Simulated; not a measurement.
# Sb3Zn3Li3, r2SCAN: a self-consistent calculation at fixed positions

Program: an electronic-structure code (development build), plane waves with its own PAW datasets. The cell is disordered. It was generated, and needn't be a real material.

## Input

Lengths are in Å, energies in eV and positions fractional. Keys for the starting density, mixing and convergence are left out.

```yaml
crystal:
  lattice:
    - [5.66773, 0.46131, 0.286266]
    - [-0.676971, 6.046392, 1.386439]
    - [0.871219, -1.10216, 5.86775]
  atoms:
    - { symbol: Sb, position: [0.889945, 0.02116, 0.098238] }
    - { symbol: Zn, position: [0.121241, 0.470896, 0.459914] }
    - { symbol: Zn, position: [0.40646, 0.822546, 0.247061] }
    - { symbol: Li, position: [0.352999, 0.246395, 0.088632] }
    - { symbol: Zn, position: [0.738631, 0.248472, 0.722518] }
    - { symbol: Li, position: [0.841915, 0.835567, 0.558705] }
    - { symbol: Li, position: [0.421468, 0.595139, 0.762655] }
    - { symbol: Sb, position: [0.276682, 0.036018, 0.674447] }
    - { symbol: Sb, position: [0.901355, 0.540663, 0.035856] }
kpoints:
  mp_grid: { grid: [3, 3, 3], shift: [0.0, 0.0, 0.0] }
magnetization:
  spin_polarized: false
scf:
  occupations: { method: fermi_dirac, width: 0.0329 }
  lower_state_search: "off"
hamiltonian:
  pseudopotentials: { kind: paw }
  xc: r2scan
basis:
  ecutwfc: 500
```

## Result

- Free energy: -30089.6724 eV per cell, -3343.2969 eV per atom (its zero depends on the PAW datasets)
- Energy extrapolated to zero smearing: -30089.6662 eV per cell
- Valence electrons: 90
- k-points at the start of the run: 14
- Spin: not polarised

Electrons near each atom are the smooth valence density's integral over a sphere (radii in Å: Sb 1.40, Zn 1.40, Li 1.40). The spheres may overlap, only waves up to 11 Å⁻¹ are summed, and the values aren't ionic charges.

| Atom | Electrons |
|---|---|
| Sb 1 | 13.03 |
| Zn 2 | 10.99 |
| Zn 3 | 10.95 |
| Li 4 | 2.50 |
| Zn 5 | 11.06 |
| Li 6 | 2.45 |
| Li 7 | 2.46 |
| Sb 8 | 13.03 |
| Sb 9 | 12.98 |

Long-wave Fourier components of the smooth valence density, as the integral over the cell of the density times exp(-iG·r), in electrons:

| h k l | d, Å | Re | Im |
|---|---|---|---|
| 0 1 0 | 6.237 | 6.47 | -3.41 |
| 0 0 1 | 5.935 | 4.95 | 0.31 |
| 1 0 0 | 5.601 | 13.6 | -0.81 |
| 1 0 1 | 4.493 | 5.98 | 15.4 |
| 0 1 1 | 4.359 | 19.0 | 5.43 |
| 0 1 -1 | 4.242 | -15.3 | 0.38 |
| 1 -1 0 | 4.216 | -18.3 | 1.22 |
| 1 1 0 | 4.121 | -2.86 | -8.85 |
| 1 0 -1 | 3.753 | 8.92 | 21.0 |
| 1 1 1 | 3.650 | 7.26 | 5.16 |
| 1 -1 1 | 3.642 | 21.7 | -5.79 |
| 1 -1 -1 | 3.263 | -10.3 | -3.61 |
| 1 1 -1 | 3.171 | 2.95 | -6.52 |
| 0 2 0 | 3.118 | 17.4 | -1.39 |

This state isn't known to be the ground state.
